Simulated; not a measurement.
# InSiTe3, a composed functional: a self-consistent calculation at fixed positions

Program: an electronic-structure code (development build), plane waves with its own PAW datasets. The cell is a known structure type with other elements put in, at an estimated volume, with no exact symmetry. It was generated, and needn't be a real material.

## Input

Lengths are in Å, energies in eV and positions fractional. Keys for the starting density, mixing and convergence are left out.

```yaml
crystal:
  lattice:
    - [3.53663506, 6.12418647, 0.00198649]
    - [-3.47539052, 6.08882619, 0.02564157]
    - [-0.02385283, 0.01608466, 7.11815436]
  atoms:
    - { symbol: In, position: [0.292711, 0.342682, 0.536046] }
    - { symbol: Si, position: [0.979082, 0.994856, 0.358449] }
    - { symbol: Te, position: [0.018048, 0.636421, 0.229504] }
    - { symbol: Te, position: [0.381746, 0.941518, 0.235502] }
    - { symbol: Te, position: [0.647376, 0.355803, 0.212259] }
kpoints:
  mp_grid: { grid: [3, 3, 3], shift: [0.0, 0.0, 0.0] }
magnetization:
  spin_polarized: false
scf:
  occupations: { method: fermi_dirac }
  lower_state_search: "off"
hamiltonian:
  pseudopotentials: { kind: paw }
  xc: { exchange: pbe, correlation: lyp }
basis:
  ecutwfc: 420
```

## Result

- Free energy: -27157.7095 eV per cell, -5431.5419 eV per atom (its zero depends on the PAW datasets)
- Energy extrapolated to zero smearing: -27157.6071 eV per cell
- Valence electrons: 65
- k-points at the start of the run: 14
- Spin: not polarised

Electrons near each atom are the smooth valence density's integral over a sphere (radii in Å: In 1.40, Si 1.40, Te 1.40). The spheres may overlap, only waves up to 11 Å⁻¹ are summed, and the values aren't ionic charges.

| Atom | Electrons |
|---|---|
| In 1 | 11.29 |
| Si 2 | 2.98 |
| Te 3 | 14.04 |
| Te 4 | 13.93 |
| Te 5 | 13.96 |

Long-wave Fourier components of the smooth valence density, as the integral over the cell of the density times exp(-iG·r), in electrons:

| h k l | d, Å | Re | Im |
|---|---|---|---|
| 0 0 1 | 7.118 | -6.60 | -42.1 |
| 1 0 0 | 6.107 | -4.89 | -10.1 |
| 1 1 0 | 6.106 | -4.61 | 7.48 |
| 0 1 0 | 6.054 | -7.83 | -4.60 |
| 1 1 1 | 4.645 | 4.03 | -10.1 |
| 1 0 -1 | 4.643 | -2.01 | 8.77 |
| 0 1 1 | 4.630 | 8.39 | 8.34 |
| 1 0 1 | 4.627 | 2.54 | 12.3 |
| 1 1 -1 | 4.624 | 9.10 | -4.43 |
| 0 1 -1 | 4.593 | -3.99 | 6.29 |
| 0 0 2 | 3.559 | -22.9 | -11.6 |
| 2 1 0 | 3.536 | -5.00 | 32.5 |
| 1 -1 0 | 3.506 | -10.8 | -18.6 |
| 1 2 0 | 3.505 | -0.46 | -27.6 |

This state isn't known to be the ground state.
